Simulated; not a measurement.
# YPd2Si2, a composed functional: a self-consistent calculation at fixed positions

Program: an electronic-structure code (development build), plane waves with its own PAW datasets. The cell is strained, with displaced atoms. It was generated, and needn't be a real material.

## Input

Lengths are in Å, energies in eV and positions fractional. Keys for the starting density, mixing and convergence are left out.

```yaml
crystal:
  lattice:
    - [0.061115, 3.996364, 0.122743]
    - [4.236118, 0.061115, -0.054673]
    - [2.21384, 1.882311, -4.76412]
  atoms:
    - { symbol: "Y", position: [0.06115, 0.966674, 0.015073] }
    - { symbol: Pd, position: [0.762028, 0.297309, 0.471168] }
    - { symbol: Pd, position: [0.257067, 0.798904, 0.511289] }
    - { symbol: Si, position: [0.387175, 0.382076, 0.239099] }
    - { symbol: Si, position: [0.668145, 0.6402, 0.74312] }
kpoints:
  mp_grid: { grid: [3, 3, 2], shift: [0, 0, 0] }
magnetization:
  spin_polarized: false
scf:
  occupations: { method: fermi_dirac }
hamiltonian:
  pseudopotentials: { kind: paw }
  xc:
    exchange: pbe
    correlation: pbe
    exx: { coeff: 0.446, omega: 0.321 }
basis:
  ecutwfc: 420
```

## Result

The hybrid ran on the mesh above. Its free energy and density were then corrected to a 5×5×4 mesh, by adding the change that a PBE run showed between the two meshes.

- Free energy: -19085.4873 eV per cell, -3817.0975 eV per atom (its zero depends on the PAW datasets)
- Valence electrons: 55
- k-points at the start of the run: 10
- Spin: not polarised

Electrons near each atom are the smooth valence density's integral over a sphere (radii in Å: Y 1.40, Pd 1.40, Si 1.40). The spheres may overlap, only waves up to 11 Å⁻¹ are summed, and the values aren't ionic charges.

| Atom | Electrons |
|---|---|
| Y 1 | 8.86 |
| Pd 2 | 17.85 |
| Pd 3 | 17.88 |
| Si 4 | 4.05 |
| Si 5 | 3.87 |

Long-wave Fourier components of the smooth valence density, as its integral over the cell times exp(-iG·r), in electrons:

| h k l | d, Å | Re | Im |
|---|---|---|---|
| 0 0 1 | 4.790 | -21.9 | -2.41 |
| 0 1 1 | 3.913 | 0.36 | 1.74 |
| 0 1 0 | 3.833 | 4.04 | 1.55 |
| 1 0 0 | 3.766 | 4.25 | -2.11 |
| 1 0 1 | 3.605 | 5.95 | -2.63 |
| 1 1 1 | 2.949 | -15.0 | 5.22 |
| 1 -1 0 | 2.860 | -16.0 | -8.38 |
| 0 1 2 | 2.584 | 10.2 | -0.87 |
| 1 0 -1 | 2.572 | 2.09 | -1.11 |
| 1 1 0 | 2.541 | 22.8 | -7.82 |
| 1 -1 -1 | 2.526 | 23.0 | 1.76 |
| 0 1 -1 | 2.516 | 6.91 | 0.29 |
| 1 1 2 | 2.482 | 22.4 | -6.21 |
| 1 0 2 | 2.421 | -0.74 | -2.38 |

This state isn't known to be the ground state.
